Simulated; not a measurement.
# Ti2O4, PBE +U: a self-consistent calculation at fixed positions

Program: an electronic-structure code (development build), plane waves with its own PAW datasets. The cell is strained, with displaced atoms. It was generated, and needn't be a real material.

## Input

Lengths are in Å, energies in eV and positions fractional. Keys for the starting density, mixing and convergence are left out.

```yaml
crystal:
  lattice:
    - [-1.8692365, 1.85958167, 4.71112002]
    - [1.84236261, -1.86873953, 4.70407832]
    - [1.876148, 1.87565104, -4.71476005]
  atoms:
    - { symbol: Ti, position: [0.0081928, 0.99434207, 0.00554106] }
    - { symbol: Ti, position: [0.74826349, 0.24761315, 0.49320502] }
    - { symbol: O, position: [0.17600792, 0.21332118, 0.04262114] }
    - { symbol: O, position: [0.93799047, 0.43347818, 0.50180729] }
    - { symbol: O, position: [0.57291949, 0.08874127, 0.5208385] }
    - { symbol: O, position: [0.78073604, 0.76327588, 0.94579759] }
kpoints:
  mp_grid: { grid: [5, 5, 7], shift: [0.5, 0.5, 0.5] }
magnetization:
  spin_polarized: true
scf:
  occupations: { method: fermi_dirac }
hamiltonian:
  pseudopotentials: { kind: paw }
  xc: pbe
  hubbard:
    projectors: all-electron-ortho-atomic
    sites: [{ species: Ti, l: d, u_eff: 1.81 }]
    double_counting: amf
basis:
  ecutwfc: 420
```

## Result

- Free energy: -7273.8801 eV per cell, -1212.3133 eV per atom (its zero depends on the PAW datasets)
- Energy extrapolated to zero smearing: -7273.8801 eV per cell
- Valence electrons: 48
- k-points at the start of the run: 88
- Spin: collinear, with every site's spin moment under 0.01 μB

Electrons near each atom are the smooth valence density's integral over a sphere (radii in Å: Ti 1.40, O 0.95). The spheres may overlap, only waves up to 11 Å⁻¹ are summed, and the values aren't ionic charges.

| Atom | Electrons |
|---|---|
| Ti 1 | 12.85 |
| Ti 2 | 13.24 |
| O 3 | 5.94 |
| O 4 | 5.91 |
| O 5 | 5.91 |
| O 6 | 5.87 |

Long-wave Fourier components of the smooth valence density, as its integral over the cell times exp(-iG·r), in electrons:

| h k l | d, Å | Re | Im |
|---|---|---|---|
| 1 1 -1 | 4.707 | -0.39 | -1.25 |
| 0 1 -1 | 3.474 | 12.5 | 12.8 |
| 1 0 0 | 3.470 | 11.1 | 12.0 |
| 1 0 -1 | 3.465 | 13.6 | -10.9 |
| 0 1 0 | 3.452 | 9.18 | -12.1 |
| 0 0 1 | 2.640 | -0.36 | 0.37 |
| 1 -1 0 | 2.630 | -0.15 | -0.32 |
| 2 1 -2 | 2.405 | -1.06 | -3.27 |
| 1 2 -2 | 2.405 | -1.25 | 0.43 |
| 2 1 -1 | 2.401 | -0.22 | -0.89 |
| 1 2 -1 | 2.392 | -0.84 | -2.69 |
| 2 2 -2 | 2.354 | 10.4 | 0.07 |
| 1 1 -2 | 2.308 | 2.97 | -0.69 |
| 2 0 -1 | 2.299 | 2.19 | -1.49 |

This state isn't known to be the ground state.
